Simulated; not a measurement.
# KF2La, r2SCAN: a self-consistent calculation at fixed positions

Program: an electronic-structure code (development build), plane waves with its own PAW datasets. The cell is a known structure type with other elements put in, at an estimated volume. It was generated, and needn't be a real material.

## Input

Lengths are in Å, energies in eV and positions fractional. Keys for the starting density, mixing and convergence are left out.

```yaml
crystal:
  lattice:
    - [2.025687, 3.508589, 0.0]
    - [-2.025687, 3.508589, 0.0]
    - [-2.025687, 1.169527, 7.064703]
  atoms:
    - { symbol: K, position: [0.5, 0.0, 0.5] }
    - { symbol: F, position: [0.26018, 0.47964, 0.78054] }
    - { symbol: F, position: [0.73982, 0.52036, 0.21946] }
    - { symbol: La, position: [0.0, 0.0, 0.0] }
kpoints:
  mp_grid: { grid: [5, 5, 3], shift: [0.0, 0.5, 0.0] }
magnetization:
  spin_polarized: false
scf:
  occupations: { method: gaussian, width: 0.0432 }
  lower_state_search: "off"
hamiltonian:
  pseudopotentials: { kind: paw }
  xc: r2scan
basis:
  ecutwfc: 500
```

## Result

- Free energy: -9430.6129 eV per cell, -2357.6532 eV per atom (its zero depends on the PAW datasets)
- Energy extrapolated to zero smearing: -9430.6120 eV per cell
- Valence electrons: 34
- k-points at the start of the run: 24
- Spin: not polarised

Electrons near each atom are the smooth valence density's integral over a sphere (radii in Å: K 1.40, F 0.96, La 1.40). The spheres may overlap, only waves up to 11 Å⁻¹ are summed, and the values aren't ionic charges.

| Atom | Electrons |
|---|---|
| K 1 | 7.81 |
| F 2 | 6.67 |
| F 3 | 6.67 |
| La 4 | 8.12 |

Long-wave Fourier components of the smooth valence density, as its integral over the cell times exp(-iG·r), in electrons:

| h k l | d, Å | Re | Im |
|---|---|---|---|
| 0 0 1 | 7.065 | 3.68 | 0.00 |
| 0 0 2 | 3.532 | -0.22 | 0.00 |
| 1 0 0 | 3.462 | -1.60 | 0.00 |
| 1 1 0 | 3.462 | -1.60 | 0.00 |
| 0 1 1 | 3.462 | -1.60 | 0.00 |
| 1 0 -1 | 3.331 | -1.39 | 0.00 |
| 0 1 0 | 3.331 | -1.42 | 0.00 |
| 1 1 1 | 3.331 | -1.39 | 0.00 |
| 1 0 1 | 2.925 | 19.3 | 0.00 |
| 1 1 -1 | 2.925 | 19.3 | 0.00 |
| 0 1 2 | 2.925 | 19.3 | 0.00 |
| 0 1 -1 | 2.703 | -4.35 | 0.00 |
| 1 0 -2 | 2.703 | -4.33 | 0.00 |
| 1 1 2 | 2.703 | -4.33 | 0.00 |

This state isn't known to be the ground state.
